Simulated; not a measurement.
# C2Eu2Cl2, PBE: a self-consistent calculation at fixed positions

Program: an electronic-structure code (development build), plane waves with its own PAW datasets. The cell is a known structure type with other elements put in, then strained and with its atoms displaced. It was generated, and needn't be a real material.

## Input

Lengths are in Å, energies in eV and positions fractional. Keys for the starting density, mixing and convergence are left out.

```yaml
crystal:
  lattice:
    - [4.054769, 0.012023, 0.101242]
    - [0.012023, 4.024919, -0.072422]
    - [0.170967, -0.122298, 6.693214]
  atoms:
    - { symbol: C, position: [0.010336, 0.997822, 0.991855] }
    - { symbol: C, position: [0.522166, 0.52887, 0.001996] }
    - { symbol: Eu, position: [0.995958, 0.530734, 0.169732] }
    - { symbol: Eu, position: [0.517092, 0.00657, 0.840775] }
    - { symbol: Cl, position: [0.970324, 0.487708, 0.617563] }
    - { symbol: Cl, position: [0.490278, 0.982161, 0.375692] }
kpoints:
  mp_grid: { grid: [5, 5, 3], shift: [0.5, 0.5, 0.5] }
magnetization:
  spin_polarized: false
scf:
  occupations: { method: fermi_dirac }
  lower_state_search: "off"
hamiltonian:
  pseudopotentials: { kind: paw }
  xc: pbe
basis:
  ecutwfc: 420
```

## Result

- Free energy: -20183.3641 eV per cell, -3363.8940 eV per atom (its zero depends on the PAW datasets)
- Energy extrapolated to zero smearing: -20182.7502 eV per cell
- Valence electrons: 56
- k-points at the start of the run: 38
- Spin: not polarised

Electrons near each atom are the smooth valence density's integral over a sphere (radii in Å: C 1.06, Eu 1.40, Cl 1.28). The spheres may overlap, only waves up to 11 Å⁻¹ are summed, and the values aren't ionic charges.

| Atom | Electrons |
|---|---|
| C 1 | 3.65 |
| C 2 | 3.64 |
| Eu 3 | 14.96 |
| Eu 4 | 15.04 |
| Cl 5 | 6.19 |
| Cl 6 | 6.19 |

Long-wave Fourier components of the smooth valence density, as its integral over the cell times exp(-iG·r), in electrons:

| h k l | d, Å | Re | Im |
|---|---|---|---|
| 0 0 1 | 6.684 | 13.6 | -0.53 |
| 1 0 0 | 4.051 | 0.02 | 2.42 |
| 0 1 0 | 4.023 | 0.24 | 2.58 |
| 1 0 1 | 3.545 | -2.11 | -12.1 |
| 0 1 -1 | 3.504 | -1.87 | -11.5 |
| 0 1 1 | 3.392 | 3.58 | 13.7 |
| 1 0 -1 | 3.389 | 0.77 | 12.9 |
| 0 0 2 | 3.342 | -3.97 | 0.87 |
| 1 1 0 | 2.865 | -20.1 | 0.64 |
| 1 -1 0 | 2.844 | -20.0 | -1.66 |
| 1 -1 1 | 2.677 | -2.12 | -0.24 |
| 1 0 2 | 2.644 | -0.66 | -20.6 |
| 1 1 1 | 2.643 | -0.23 | 2.00 |
| 1 1 -1 | 2.624 | -0.94 | 1.03 |

This state isn't known to be the ground state.
